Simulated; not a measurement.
# Ba2Hg2Li2, r2SCAN: a self-consistent calculation at fixed positions

Program: an electronic-structure code (development build), plane waves with its own PAW datasets. The cell is a known structure type with other elements put in, then strained and with its atoms displaced. It was generated, and needn't be a real material.

## Input

Lengths are in Å, energies in eV and positions fractional. Keys for the starting density, mixing and convergence are left out.

```yaml
crystal:
  lattice:
    - [4.935777, -0.004181, -0.017888]
    - [-2.471509, 4.228027, -0.027319]
    - [-0.032919, -0.077058, 8.821924]
  atoms:
    - { symbol: Ba, position: [0.998424, 0.012763, 0.996708] }
    - { symbol: Ba, position: [0.001009, 0.988363, 0.49143] }
    - { symbol: Hg, position: [0.654848, 0.322631, 0.253414] }
    - { symbol: Hg, position: [0.331502, 0.651496, 0.74936] }
    - { symbol: Li, position: [0.322649, 0.648739, 0.253676] }
    - { symbol: Li, position: [0.674898, 0.320516, 0.738762] }
kpoints:
  mp_grid: { grid: [4, 4, 2], shift: [0.5, 0.5, 0.5] }
magnetization:
  spin_polarized: false
scf:
  occupations: { method: cold, width: 0.2121 }
  lower_state_search: "off"
hamiltonian:
  pseudopotentials: { kind: paw }
  xc: r2scan
basis:
  ecutwfc: 500
```

## Result

- Free energy: -39996.8399 eV per cell, -6666.1400 eV per atom (its zero depends on the PAW datasets)
- Energy extrapolated to zero smearing: -39996.8334 eV per cell
- Valence electrons: 66
- k-points at the start of the run: 16
- Spin: not polarised

Electrons near each atom are the smooth valence density's integral over a sphere (radii in Å: Ba 1.40, Hg 1.40, Li 1.40). The spheres may overlap, only waves up to 11 Å⁻¹ are summed, and the values aren't ionic charges.

| Atom | Electrons |
|---|---|
| Ba 1 | 7.35 |
| Ba 2 | 7.36 |
| Hg 3 | 18.63 |
| Hg 4 | 18.62 |
| Li 5 | 2.64 |
| Li 6 | 2.63 |

Long-wave Fourier components of the smooth valence density, as its integral over the cell times exp(-iG·r), in electrons:

| h k l | d, Å | Re | Im |
|---|---|---|---|
| 0 0 1 | 8.821 | -0.73 | -0.29 |
| 0 0 2 | 4.410 | -25.1 | 1.20 |
| 1 -1 0 | 4.265 | -5.81 | 0.83 |
| 1 0 0 | 4.259 | -7.42 | -0.71 |
| 0 1 0 | 4.226 | -7.27 | -1.56 |
| 1 0 -1 | 3.858 | -21.2 | -1.12 |
| 1 -1 1 | 3.844 | -22.6 | 1.66 |
| 0 1 -1 | 3.837 | 22.1 | 1.48 |
| 1 -1 -1 | 3.836 | 23.2 | 0.57 |
| 1 0 1 | 3.813 | 21.6 | 0.66 |
| 0 1 1 | 3.785 | -21.4 | -2.26 |
| 1 0 -2 | 3.087 | 22.5 | 0.28 |
| 0 1 -2 | 3.078 | 21.7 | 0.80 |
| 1 -1 2 | 3.070 | 21.0 | -0.21 |

This state isn't known to be the ground state.
